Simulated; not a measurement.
# Ca7N2Tl3, a composed functional: a self-consistent calculation at fixed positions

Program: an electronic-structure code (development build), plane waves with its own PAW datasets. The cell is a slab in vacuum. It was generated, and needn't be a real material.

## Input

Lengths are in Å, energies in eV and positions fractional. Keys for the starting density, mixing and convergence are left out.

```yaml
crystal:
  lattice:
    - [4.985478, 0.0, 0.0]
    - [-0.014745, -12.729906, 0.0]
    - [0.0, 0.0, 17.520375]
  atoms:
    - { symbol: Ca, position: [0.02151, 0.058273, 0.242976] }
    - { symbol: "N", position: [0.030228, 0.863398, 0.276021] }
    - { symbol: "N", position: [0.999801, 0.250805, 0.203684] }
    - { symbol: Ca, position: [0.992984, 0.233182, 0.074136] }
    - { symbol: Ca, position: [0.98858, 0.829225, 0.129321] }
    - { symbol: Ca, position: [0.987167, 0.607169, 0.016635] }
    - { symbol: Ca, position: [0.018052, 0.44725, 0.181493] }
    - { symbol: Tl, position: [0.537312, 0.429495, 0.044654] }
    - { symbol: Tl, position: [0.505167, 0.622254, 0.147003] }
    - { symbol: Tl, position: [0.519101, 0.026381, 0.10065] }
    - { symbol: Ca, position: [0.523061, 0.859317, 0.262444] }
    - { symbol: Ca, position: [0.494743, 0.251485, 0.20162] }
kpoints:
  mp_grid: { grid: [4, 2, 1], shift: [0.5, 0.5, 0.0] }
magnetization:
  spin_polarized: false
scf:
  occupations: { method: fermi_dirac, width: 0.0612 }
  lower_state_search: "off"
hamiltonian:
  pseudopotentials: { kind: paw }
  xc:
    exchange: { pbe: { weight: 1.0, kappa: 1.093, mu: 0.2349 } }
    correlation: lda
basis:
  ecutwfc: 420
```

## Result

- Free energy: -48423.3396 eV per cell, -4035.2783 eV per atom (its zero depends on the PAW datasets)
- Energy extrapolated to zero smearing: -48423.2808 eV per cell
- Valence electrons: 119
- k-points at the start of the run: 4
- Spin: not polarised

Electrons near each atom are the smooth valence density's integral over a sphere (radii in Å: Ca 1.40, N 1.02, Tl 1.40). The spheres may overlap, only waves up to 11 Å⁻¹ are summed, and the values aren't ionic charges.

| Atom | Electrons |
|---|---|
| Ca 1 | 8.43 |
| N 2 | 4.56 |
| N 3 | 4.71 |
| Ca 4 | 8.49 |
| Ca 5 | 8.40 |
| Ca 6 | 8.38 |
| Ca 7 | 8.42 |
| Tl 8 | 11.35 |
| Tl 9 | 11.35 |
| Tl 10 | 11.30 |
| Ca 11 | 8.42 |
| Ca 12 | 8.48 |

Long-wave Fourier components of the smooth valence density, as its integral over the cell times exp(-iG·r), in electrons:

| h k l | d, Å | Re | Im |
|---|---|---|---|
| 0 0 1 | 17.520 | 62.6 | -81.1 |
| 0 1 0 | 12.730 | -0.66 | -3.75 |
| 0 1 1 | 10.299 | -16.0 | -15.1 |
| 0 1 -1 | 10.299 | -11.7 | 4.28 |
| 0 0 2 | 8.760 | -15.9 | -60.4 |
| 0 1 2 | 7.216 | -28.0 | 5.48 |
| 0 1 -2 | 7.216 | -13.4 | -8.11 |
| 0 2 0 | 6.365 | 4.37 | 3.99 |
| 0 2 1 | 5.982 | 13.3 | -4.23 |
| 0 2 -1 | 5.982 | -0.57 | -6.73 |
| 0 0 3 | 5.840 | -18.6 | -7.81 |
| 0 1 3 | 5.308 | -4.07 | 16.4 |
| 0 1 -3 | 5.308 | -0.59 | -7.03 |
| 0 2 2 | 5.149 | 3.84 | -11.8 |

This state isn't known to be the ground state.
